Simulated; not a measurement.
# CuO2Cr, PBE +U: a self-consistent calculation at fixed positions

Program: an electronic-structure code (development build), plane waves with its own PAW datasets. The cell matches entry 8104066 of the Crystallography Open Database, at 0.998 times its volume per atom.

## Input

Lengths are in Å, energies in eV and positions fractional. Keys for the starting density, mixing and convergence are left out.

```yaml
crystal:
  lattice:
    - [1.48589865, 0.85788734, 5.69692764]
    - [-1.48589865, 0.85788734, 5.69692764]
    - [0.0, -1.71576469, 5.69692764]
  atoms:
    - { symbol: Cu, position: [0.0, 0.0, 0.0], spin: 1.0 }
    - { symbol: O, position: [0.10792, 0.10792, 0.10792], spin: 0.0 }
    - { symbol: O, position: [0.89208, 0.89208, 0.89208], spin: 0.0 }
    - { symbol: Cr, position: [0.5, 0.5, 0.5], spin: -3.0 }
kpoints:
  mp_grid: { grid: [7, 7, 7], shift: [0.0, 0.0, 0.0] }
magnetization:
  spin_polarized: true
scf:
  occupations: { method: fermi_dirac }
hamiltonian:
  pseudopotentials: { kind: paw }
  xc: pbe
  hubbard:
    projectors: all-electron-ortho-atomic
    sites:
      - { species: Cr, l: d, u_eff: 5.04 }
      - { species: Cu, l: d, u_eff: 6.59 }
      - { species: O, l: p, u_eff: 3.18 }
basis:
  ecutwfc: 420
```

## Result

- Free energy: -11132.5503 eV per cell, -2783.1376 eV per atom (its zero depends on the PAW datasets)
- Energy extrapolated to zero smearing: -11132.5503 eV per cell
- Valence electrons: 45
- k-points at the start of the run: 44
- Spin: collinear
- Total spin moment of the cell: about -3.0 μB

Electrons near each atom are the smooth valence density's integral over a sphere (radii in Å: Cu 1.40, O 0.95, Cr 1.40). The spheres may overlap, only waves up to 11 Å⁻¹ are summed, and the values aren't ionic charges. The spin moments are the program's own, from other spheres that don't overlap.

| Atom | Electrons | Spin moment, μB |
|---|---|---|
| Cu 1 | 18.99 | 0.00 |
| O 2 | 5.84 | 0.05 |
| O 3 | 5.84 | 0.05 |
| Cr 4 | 13.99 | -2.52 |

Long-wave Fourier components of the smooth valence density, as its integral over the cell times exp(-iG·r), in electrons:

| h k l | d, Å | Re | Im |
|---|---|---|---|
| 1 1 1 | 5.697 | 0.32 | 0.00 |
| 2 2 2 | 2.849 | 17.9 | 0.00 |
| 0 1 0 | 2.545 | 11.4 | 0.00 |
| 1 0 0 | 2.545 | 11.4 | 0.00 |
| 0 0 1 | 2.545 | 11.4 | 0.00 |
| 1 1 0 | 2.464 | 22.8 | 0.00 |
| 0 1 1 | 2.464 | 22.8 | 0.00 |
| 1 0 1 | 2.464 | 22.8 | 0.00 |
| 1 2 1 | 2.205 | 13.3 | 0.00 |
| 2 1 1 | 2.205 | 13.3 | 0.00 |
| 1 1 2 | 2.205 | 13.3 | 0.00 |
| 2 2 1 | 2.056 | -1.23 | 0.00 |
| 1 2 2 | 2.056 | -1.23 | 0.00 |
| 2 1 2 | 2.056 | -1.23 | 0.00 |

This state isn't known to be the ground state.
